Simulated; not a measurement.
# Sb2Be2Na2, a composed functional: a self-consistent calculation at fixed positions

Program: an electronic-structure code (development build), plane waves with its own PAW datasets. The cell is a known structure type with other elements put in, at an estimated volume, with no exact symmetry. It was generated, and needn't be a real material.

## Input

Lengths are in Å, energies in eV and positions fractional. Keys for the starting density, mixing and convergence are left out.

```yaml
crystal:
  lattice:
    - [4.21226602, 0.00553815, -0.00129819]
    - [-2.10133683, 3.62893512, 0.00371184]
    - [-0.00291968, 0.00795281, 9.43795802]
  atoms:
    - { symbol: Sb, position: [0.317412, 0.655824, 0.248155] }
    - { symbol: Sb, position: [0.664399, 0.331103, 0.752183] }
    - { symbol: Be, position: [0.334348, 0.648557, 0.749863] }
    - { symbol: Be, position: [0.673673, 0.327111, 0.246789] }
    - { symbol: Na, position: [0.020505, 0.01582, 0.002125] }
    - { symbol: Na, position: [0.994403, 0.982013, 0.500392] }
kpoints:
  mp_grid: { grid: [5, 5, 2], shift: [0.0, 0.5, 0.5] }
magnetization:
  spin_polarized: false
scf:
  occupations: { method: fermi_dirac, width: 0.0776 }
  lower_state_search: "off"
hamiltonian:
  pseudopotentials: { kind: paw }
  xc: { exchange: { b88: 0.78, slater: 0.22 }, correlation: vwn5 }
basis:
  ecutwfc: 420
```

## Result

- Free energy: -16203.7581 eV per cell, -2700.6263 eV per atom (its zero depends on the PAW datasets)
- Energy extrapolated to zero smearing: -16203.7581 eV per cell
- Valence electrons: 52
- k-points at the start of the run: 25
- Spin: not polarised

Electrons near each atom are the smooth valence density's integral over a sphere (radii in Å: Sb 1.40, Be 1.31, Na 1.40). The spheres may overlap, only waves up to 11 Å⁻¹ are summed, and the values aren't ionic charges.

| Atom | Electrons |
|---|---|
| Sb 1 | 13.35 |
| Sb 2 | 13.34 |
| Be 3 | 1.79 |
| Be 4 | 1.79 |
| Na 5 | 8.20 |
| Na 6 | 8.19 |

Long-wave Fourier components of the smooth valence density, as the integral over the cell of the density times exp(-iG·r), in electrons:

| h k l | d, Å | Re | Im |
|---|---|---|---|
| 0 0 1 | 9.438 | 0.39 | -0.09 |
| 0 0 2 | 4.719 | -10.9 | -0.25 |
| 1 0 0 | 3.648 | 3.77 | -1.21 |
| 1 -1 0 | 3.640 | 2.74 | -0.86 |
| 0 1 0 | 3.632 | 2.43 | -0.42 |
| 1 0 1 | 3.403 | -16.4 | -2.23 |
| 1 0 -1 | 3.402 | 16.1 | -0.01 |
| 1 -1 -1 | 3.397 | -15.8 | -0.02 |
| 1 -1 1 | 3.394 | 15.6 | 0.63 |
| 0 1 1 | 3.391 | 15.4 | -0.99 |
| 0 1 -1 | 3.388 | -15.7 | -2.04 |
| 0 0 3 | 3.146 | -0.74 | -0.22 |
| 1 0 2 | 2.887 | 21.1 | -0.40 |
| 1 0 -2 | 2.886 | 21.9 | 0.07 |

This state isn't known to be the ground state.
